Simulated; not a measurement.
# F6Cr2Ga2, r2SCAN: a self-consistent calculation at fixed positions

Program: an electronic-structure code (development build), plane waves with its own PAW datasets. The cell is a known structure type with other elements put in, then strained and with its atoms displaced. It was generated, and needn't be a real material.

## Input

Lengths are in Å, energies in eV and positions fractional. Keys for the starting density, mixing and convergence are left out.

```yaml
crystal:
  lattice:
    - [5.37167, -0.00102, 0.0015]
    - [-2.686718, 4.657867, 0.001329]
    - [-2.684629, 1.555364, 5.376644]
  atoms:
    - { symbol: F, position: [0.920334, 0.720265, 0.754368] }
    - { symbol: F, position: [0.271749, 0.450353, 0.740639] }
    - { symbol: F, position: [0.564818, 0.107822, 0.740082] }
    - { symbol: F, position: [0.101634, 0.2913, 0.264559] }
    - { symbol: F, position: [0.708793, 0.561773, 0.259025] }
    - { symbol: F, position: [0.45657, 0.921069, 0.257575] }
    - { symbol: Cr, position: [0.343051, 0.674534, 0.003435] }
    - { symbol: Cr, position: [0.688249, 0.335724, 0.016043] }
    - { symbol: Ga, position: [0.060908, 0.939123, 0.178479] }
    - { symbol: Ga, position: [0.93775, 0.039697, 0.836503] }
kpoints:
  mp_grid: { grid: [4, 4, 4], shift: [0.0, 0.0, 0.0] }
magnetization:
  spin_polarized: false
scf:
  occupations: { method: fermi_dirac }
  lower_state_search: "off"
hamiltonian:
  pseudopotentials: { kind: paw }
  xc: r2scan
basis:
  ecutwfc: 500
```

## Result

- Free energy: -19197.4424 eV per cell, -1919.7442 eV per atom (its zero depends on the PAW datasets)
- Energy extrapolated to zero smearing: -19197.2638 eV per cell
- Valence electrons: 96
- k-points at the start of the run: 36
- Spin: not polarised

Electrons near each atom are the smooth valence density's integral over a sphere (radii in Å: F 0.96, Cr 1.40, Ga 1.40). The spheres may overlap, only waves up to 11 Å⁻¹ are summed, and the values aren't ionic charges.

| Atom | Electrons |
|---|---|
| F 1 | 6.73 |
| F 2 | 6.70 |
| F 3 | 6.71 |
| F 4 | 6.72 |
| F 5 | 6.72 |
| F 6 | 6.72 |
| Cr 7 | 13.13 |
| Cr 8 | 13.09 |
| Ga 9 | 12.79 |
| Ga 10 | 12.87 |

Long-wave Fourier components of the smooth valence density, as its integral over the cell times exp(-iG·r), in electrons:

| h k l | d, Å | Re | Im |
|---|---|---|---|
| 0 0 1 | 5.377 | 32.8 | -1.97 |
| 0 1 0 | 4.473 | 4.95 | 1.30 |
| 1 -1 -1 | 4.472 | 4.10 | 0.43 |
| 1 0 0 | 4.471 | 5.38 | 1.02 |
| 0 1 1 | 4.035 | 3.04 | 1.78 |
| 1 -1 0 | 4.031 | 2.51 | 0.04 |
| 1 0 -1 | 4.028 | 4.17 | 0.16 |
| 1 0 1 | 3.049 | -4.07 | 2.88 |
| 1 -1 -2 | 3.048 | -5.29 | -1.28 |
| 0 1 -1 | 3.047 | -3.81 | 1.21 |
| 1 -2 -1 | 2.689 | 20.3 | -2.55 |
| 0 0 2 | 2.688 | -21.7 | -0.29 |
| 1 1 0 | 2.688 | 19.2 | 0.63 |
| 2 -1 -1 | 2.686 | 18.9 | -2.82 |

This state isn't known to be the ground state.
